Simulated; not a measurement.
# NBa2H, HSE06: a self-consistent calculation at fixed positions

Program: an electronic-structure code (development build), plane waves with its own PAW datasets. The cell is strained, with displaced atoms. It was generated, and needn't be a real material.

## Input

Lengths are in Å, energies in eV and positions fractional. Keys for the starting density, mixing and convergence are left out.

```yaml
crystal:
  lattice:
    - [3.961668, 0.082899, 0.083046]
    - [-1.909042, 3.452985, -0.132414]
    - [0.093044, -2.507693, 6.877062]
  atoms:
    - { symbol: "N", position: [0.590183, 0.031396, 0.494234] }
    - { symbol: Ba, position: [0.190786, 0.466683, 0.716273] }
    - { symbol: Ba, position: [0.783818, 0.526128, 0.268876] }
    - { symbol: H, position: [0.030648, 0.02653, 0.992515] }
kpoints:
  mp_grid: { grid: [3, 4, 2], shift: [0, 0, 0] }
magnetization:
  spin_polarized: false
scf:
  occupations: { method: gaussian, width: 0.0147 }
hamiltonian:
  pseudopotentials: { kind: paw }
  xc: hse06
basis:
  ecutwfc: 420
```

## Result

The hybrid ran on the mesh above. Its free energy and density were then corrected to a 5×6×3 mesh, by adding the change that a PBE run showed between the two meshes.

- Free energy: -12310.2771 eV per cell, -3077.5693 eV per atom (its zero depends on the PAW datasets)
- Valence electrons: 26
- k-points at the start of the run: 14
- Spin: not polarised

Electrons near each atom are the smooth valence density's integral over a sphere (radii in Å: N 1.02, Ba 1.40, H 0.66). The spheres may overlap, only waves up to 11 Å⁻¹ are summed, and the values aren't ionic charges.

| Atom | Electrons |
|---|---|
| N 1 | 4.72 |
| Ba 2 | 7.47 |
| Ba 3 | 7.43 |
| H 4 | 0.62 |

Long-wave Fourier components of the smooth valence density, as its integral over the cell times exp(-iG·r), in electrons:

| h k l | d, Å | Re | Im |
|---|---|---|---|
| 0 0 1 | 6.805 | -6.54 | -0.24 |
| 0 1 -1 | 3.470 | -3.21 | 0.77 |
| 1 0 0 | 3.463 | -0.04 | 2.22 |
| 0 0 2 | 3.402 | -3.16 | -0.37 |
| 1 0 -1 | 3.305 | -3.99 | -2.67 |
| 1 -1 0 | 3.301 | -3.62 | 1.39 |
| 1 -1 1 | 3.270 | -3.15 | -2.02 |
| 0 1 0 | 3.248 | -3.17 | -1.07 |
| 0 1 -2 | 2.954 | 11.0 | -1.67 |
| 1 0 1 | 2.906 | 9.69 | -1.23 |
| 1 -1 -1 | 2.740 | 9.55 | -1.34 |
| 1 -1 2 | 2.688 | -0.04 | 1.29 |
| 1 0 -2 | 2.645 | -1.67 | 1.63 |
| 0 1 1 | 2.585 | -0.63 | 0.50 |

This state isn't known to be the ground state.
